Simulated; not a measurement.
# Tl5Br5, a composed functional: a self-consistent calculation at fixed positions

Program: an electronic-structure code (development build), plane waves with its own PAW datasets. The cell is a slab in vacuum. It was generated, and needn't be a real material.

## Input

Lengths are in Å, energies in eV and positions fractional. Keys for the starting density, mixing and convergence are left out.

```yaml
crystal:
  lattice:
    - [3.982426, 0.0, 0.0]
    - [-0.088339, 3.829293, 0.0]
    - [0.0, 0.0, 35.49161973]
  atoms:
    - { symbol: Tl, position: [0.031531, 0.024778, 0.23949316] }
    - { symbol: Tl, position: [0.985529, 0.080599, 0.34732474] }
    - { symbol: Tl, position: [0.00277, 0.139033, 0.47357632] }
    - { symbol: Tl, position: [0.939457, 0.982593, 0.59506002] }
    - { symbol: Tl, position: [0.952768, 0.106552, 0.70056967] }
    - { symbol: Br, position: [0.513624, 0.559582, 0.30864311] }
    - { symbol: Br, position: [0.528984, 0.464398, 0.41158188] }
    - { symbol: Br, position: [0.399592, 0.498334, 0.52793863] }
    - { symbol: Br, position: [0.425028, 0.637049, 0.6510141] }
    - { symbol: Br, position: [0.487048, 0.575691, 0.76050685] }
kpoints:
  mp_grid: { grid: [5, 5, 1], shift: [0.5, 0.5, 0.0] }
magnetization:
  spin_polarized: false
scf:
  occupations: { method: fermi_dirac }
  lower_state_search: "off"
hamiltonian:
  pseudopotentials: { kind: paw }
  xc:
    exchange: { pbe: { weight: 1.0, kappa: 0.727, mu: 0.1049 } }
    correlation: { pbe: { weight: 1.0, beta: 0.0358 } }
efield:
  axis: 3
  dipole_correction: true
basis:
  ecutwfc: 420
```

## Result

- Free energy: -70011.6422 eV per cell, -7001.1642 eV per atom (its zero depends on the PAW datasets)
- Energy extrapolated to zero smearing: -70011.5667 eV per cell
- Valence electrons: 100
- k-points at the start of the run: 13
- Spin: not polarised

Electrons near each atom are the smooth valence density's integral over a sphere (radii in Å: Tl 1.40, Br 1.40). The spheres may overlap, only waves up to 11 Å⁻¹ are summed, and the values aren't ionic charges.

| Atom | Electrons |
|---|---|
| Tl 1 | 11.10 |
| Tl 2 | 11.18 |
| Tl 3 | 11.16 |
| Tl 4 | 11.12 |
| Tl 5 | 11.13 |
| Br 6 | 6.03 |
| Br 7 | 5.99 |
| Br 8 | 6.02 |
| Br 9 | 6.04 |
| Br 10 | 5.86 |

Long-wave Fourier components of the smooth valence density, as its integral over the cell times exp(-iG·r), in electrons:

| h k l | d, Å | Re | Im |
|---|---|---|---|
| 0 0 1 | 35.492 | -52.8 | -2.39 |
| 0 0 2 | 17.746 | -15.1 | -1.87 |
| 0 0 3 | 11.831 | 17.1 | 2.75 |
| 0 0 4 | 8.873 | 9.60 | 2.73 |
| 0 0 5 | 7.098 | -7.29 | -2.10 |
| 0 0 6 | 5.915 | -1.35 | -2.44 |
| 0 0 7 | 5.070 | -6.55 | -6.00 |
| 0 0 8 | 4.436 | 5.43 | 21.1 |
| 1 0 0 | 3.981 | 22.7 | 1.08 |
| 1 0 1 | 3.957 | -14.2 | -7.39 |
| 1 0 -1 | 3.957 | -9.65 | 5.19 |
| 0 0 9 | 3.943 | 6.64 | -17.9 |
| 1 0 2 | 3.885 | -3.55 | -5.67 |
| 1 0 -2 | 3.885 | -3.57 | 3.87 |

This state isn't known to be the ground state.
